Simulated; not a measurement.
# B2S2Zr2, r2SCAN: a self-consistent calculation at fixed positions

Program: an electronic-structure code (development build), plane waves with its own PAW datasets. The cell is a known structure type with other elements put in, at an estimated volume. It was generated, and needn't be a real material.

## Input

Lengths are in Å, energies in eV and positions fractional. Keys for the starting density, mixing and convergence are left out.

```yaml
crystal:
  lattice:
    - [3.371937, 0.0, 0.0]
    - [0.0, 3.371937, 0.0]
    - [0.0, 0.0, 7.665221]
  atoms:
    - { symbol: B, position: [0.0, 0.0, 0.0] }
    - { symbol: B, position: [0.5, 0.5, 0.0] }
    - { symbol: S, position: [0.0, 0.5, 0.622] }
    - { symbol: S, position: [0.5, 0.0, 0.378] }
    - { symbol: Zr, position: [0.0, 0.5, 0.271] }
    - { symbol: Zr, position: [0.5, 0.0, 0.729] }
kpoints:
  mp_grid: { grid: [5, 5, 3], shift: [0.5, 0.5, 0.5] }
magnetization:
  spin_polarized: false
scf:
  occupations: { method: fermi_dirac }
  lower_state_search: "off"
hamiltonian:
  pseudopotentials: { kind: paw }
  xc: r2scan
basis:
  ecutwfc: 500
```

## Result

- Free energy: -10518.7743 eV per cell, -1753.1291 eV per atom (its zero depends on the PAW datasets)
- Energy extrapolated to zero smearing: -10518.7341 eV per cell
- Valence electrons: 42
- k-points at the start of the run: 12
- Spin: not polarised

Electrons near each atom are the smooth valence density's integral over a sphere (radii in Å: B 1.15, S 1.32, Zr 1.40). The spheres may overlap, only waves up to 11 Å⁻¹ are summed, and the values aren't ionic charges.

| Atom | Electrons |
|---|---|
| B 1 | 2.38 |
| B 2 | 2.38 |
| S 3 | 5.73 |
| S 4 | 5.73 |
| Zr 5 | 10.21 |
| Zr 6 | 10.21 |

Long-wave Fourier components of the smooth valence density, as its integral over the cell times exp(-iG·r), in electrons:

| h k l | d, Å | Re | Im |
|---|---|---|---|
| 0 0 1 | 7.665 | -5.00 | 0.00 |
| 0 0 2 | 3.833 | -10.7 | 0.00 |
| 0 1 1 | 3.087 | 0.00 | 8.20 |
| 0 1 -1 | 3.087 | 0.00 | -8.20 |
| 1 0 1 | 3.087 | 0.00 | -8.20 |
| 1 0 -1 | 3.087 | 0.00 | 8.20 |
| 0 0 3 | 2.555 | 7.92 | 0.00 |
| 0 1 2 | 2.532 | 0.00 | 1.27 |
| 0 1 -2 | 2.532 | 0.00 | -1.27 |
| 1 0 2 | 2.532 | 0.00 | -1.27 |
| 1 0 -2 | 2.532 | 0.00 | 1.27 |
| 1 1 0 | 2.384 | -10.2 | 0.00 |
| 1 -1 0 | 2.384 | -10.2 | 0.00 |
| 1 1 1 | 2.277 | 4.49 | 0.00 |

This state isn't known to be the ground state.
